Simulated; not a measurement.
# Ca2Sn2B2O10, PBE: a self-consistent calculation at fixed positions

Program: an electronic-structure code (development build), plane waves with its own PAW datasets. The cell is a known structure type with other elements put in, then strained and with its atoms displaced. It was generated, and needn't be a real material.

## Input

Lengths are in Å, energies in eV and positions fractional. Keys for the starting density, mixing and convergence are left out.

```yaml
crystal:
  lattice:
    - [-6.990536, -0.096607, -0.094048]
    - [-1.310621, -4.235242, 2.828845]
    - [-1.190807, 4.365721, 3.070072]
  atoms:
    - { symbol: Ca, position: [0.752549, 0.82446, 0.167688] }
    - { symbol: Ca, position: [0.256653, 0.161645, 0.838688] }
    - { symbol: Sn, position: [0.503018, 0.492053, 0.490768] }
    - { symbol: Sn, position: [0.002778, 0.514294, 0.493438] }
    - { symbol: B, position: [0.259305, 0.810725, 0.17284] }
    - { symbol: B, position: [0.738382, 0.174487, 0.830974] }
    - { symbol: O, position: [0.252375, 0.415799, 0.594652] }
    - { symbol: O, position: [0.743602, 0.597008, 0.423677] }
    - { symbol: O, position: [0.098124, 0.104554, 0.247326] }
    - { symbol: O, position: [0.414945, 0.748736, 0.896388] }
    - { symbol: O, position: [0.925767, 0.889491, 0.763091] }
    - { symbol: O, position: [0.580077, 0.238751, 0.105517] }
    - { symbol: O, position: [0.618492, 0.170037, 0.599986] }
    - { symbol: O, position: [0.869672, 0.426105, 0.842619] }
    - { symbol: O, position: [0.377381, 0.814431, 0.394668] }
    - { symbol: O, position: [0.141588, 0.593418, 0.182467] }
kpoints:
  mp_grid: { grid: [3, 4, 4], shift: [0.0, 0.5, 0.0] }
magnetization:
  spin_polarized: false
scf:
  occupations: { method: fermi_dirac }
  lower_state_search: "off"
hamiltonian:
  pseudopotentials: { kind: paw }
  xc: pbe
basis:
  ecutwfc: 420
```

## Result

- Free energy: -21672.4002 eV per cell, -1354.5250 eV per atom (its zero depends on the PAW datasets)
- Energy extrapolated to zero smearing: -21672.2077 eV per cell
- Valence electrons: 114
- k-points at the start of the run: 24
- Spin: not polarised

Electrons near each atom are the smooth valence density's integral over a sphere (radii in Å: Ca 1.40, Sn 1.40, B 1.15, O 0.95). The spheres may overlap, only waves up to 11 Å⁻¹ are summed, and the values aren't ionic charges.

| Atom | Electrons |
|---|---|
| Ca 1 | 8.78 |
| Ca 2 | 8.66 |
| Sn 3 | 13.31 |
| Sn 4 | 13.24 |
| B 5 | 3.91 |
| B 6 | 3.34 |
| O 7 | 5.84 |
| O 8 | 5.89 |
| O 9 | 5.73 |
| O 10 | 5.71 |
| O 11 | 5.73 |
| O 12 | 5.76 |
| O 13 | 5.74 |
| O 14 | 5.62 |
| O 15 | 5.77 |
| O 16 | 5.79 |

Long-wave Fourier components of the smooth valence density, as its integral over the cell times exp(-iG·r), in electrons:

| h k l | d, Å | Re | Im |
|---|---|---|---|
| 1 0 0 | 6.467 | -1.80 | -1.24 |
| 0 0 1 | 5.009 | -15.7 | -1.37 |
| 0 1 0 | 4.755 | -17.3 | 2.18 |
| 1 0 1 | 4.679 | 4.03 | 0.29 |
| 1 1 0 | 4.630 | -5.40 | 2.07 |
| 0 1 -1 | 4.294 | 11.0 | -1.70 |
| 1 1 -1 | 3.658 | 1.65 | -1.05 |
| 1 -1 1 | 3.502 | 0.31 | 0.22 |
| 1 0 -1 | 3.495 | 1.59 | -0.44 |
| 1 -1 0 | 3.341 | 0.03 | -2.34 |
| 2 0 0 | 3.234 | 1.43 | -0.64 |
| 2 1 0 | 3.213 | -27.6 | -0.88 |
| 1 1 1 | 3.190 | -0.98 | -1.94 |
| 2 0 1 | 3.173 | -28.6 | 2.97 |

This state isn't known to be the ground state.
